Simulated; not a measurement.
# Te2Sn2U2, PBE +U: a self-consistent calculation at fixed positions

Program: an electronic-structure code (development build), plane waves with its own PAW datasets. The cell matches entry 1537527 of the Crystallography Open Database, at 1.046 times its volume per atom.

## Input

Lengths are in Å, energies in eV and positions fractional. Keys for the starting density, mixing and convergence are left out.

```yaml
crystal:
  lattice:
    - [4.32365317, 0.0, 0.0]
    - [0.0, 4.32365317, 0.0]
    - [0.0, 0.0, 9.26861072]
  atoms:
    - { symbol: Te, position: [0.0, 0.5, 0.6287] }
    - { symbol: Te, position: [0.5, 0.0, 0.3713] }
    - { symbol: Sn, position: [0.0, 0.0, 0.0] }
    - { symbol: Sn, position: [0.5, 0.5, 0.0] }
    - { symbol: U, position: [0.0, 0.5, 0.2734], spin: 2.0 }
    - { symbol: U, position: [0.5, 0.0, 0.7266], spin: -2.0 }
kpoints:
  mp_grid: { grid: [4, 4, 2], shift: [0.5, 0.5, 0.5] }
magnetization:
  spin_polarized: true
scf:
  occupations: { method: fermi_dirac, width: 0.0514 }
hamiltonian:
  pseudopotentials: { kind: paw }
  xc: pbe
  hubbard:
    projectors: all-electron-ortho-atomic
    sites: [{ species: U, l: f, u_eff: 6.1 }]
basis:
  ecutwfc: 420
```

## Result

- Free energy: -54189.1518 eV per cell, -9031.5253 eV per atom (its zero depends on the PAW datasets)
- Energy extrapolated to zero smearing: -54189.1281 eV per cell
- Valence electrons: 88
- k-points at the start of the run: 16 (the crystal's symmetry wasn't imposed)
- Spin: collinear
- Total spin moment of the cell: about 0.0 μB

Electrons near each atom are the smooth valence density's integral over a sphere (radii in Å: Te 1.40, Sn 1.40, U 1.40). The spheres may overlap, only waves up to 11 Å⁻¹ are summed, and the values aren't ionic charges. The spin moments are the program's own, from other spheres that don't overlap.

| Atom | Electrons | Spin moment, μB |
|---|---|---|
| Te 1 | 14.22 | 0.03 |
| Te 2 | 14.22 | -0.04 |
| Sn 3 | 12.29 | 0.00 |
| Sn 4 | 12.29 | 0.00 |
| U 5 | 10.93 | 2.82 |
| U 6 | 10.93 | -2.82 |

Long-wave Fourier components of the smooth valence density, as the integral over the cell of the density times exp(-iG·r), in electrons:

| h k l | d, Å | Re | Im |
|---|---|---|---|
| 0 0 1 | 9.269 | 1.77 | 0.00 |
| 0 0 2 | 4.634 | 2.87 | 0.00 |
| 0 1 1 | 3.918 | 0.00 | -1.04 |
| 0 1 -1 | 3.918 | 0.00 | 1.04 |
| 1 0 1 | 3.918 | 0.00 | 1.03 |
| 1 0 -1 | 3.918 | 0.00 | -1.05 |
| 0 1 2 | 3.161 | 0.00 | 16.2 |
| 0 1 -2 | 3.161 | 0.00 | -16.2 |
| 1 0 2 | 3.161 | 0.00 | -16.2 |
| 1 0 -2 | 3.161 | 0.00 | 16.2 |
| 0 0 3 | 3.090 | 35.9 | 0.00 |
| 1 1 0 | 3.057 | -14.0 | 0.00 |
| 1 -1 0 | 3.057 | -14.0 | 0.00 |
| 1 1 1 | 2.903 | 30.0 | 0.00 |

This state isn't known to be the ground state. An open f shell has many self-consistent states, and a run often ends in a higher one.
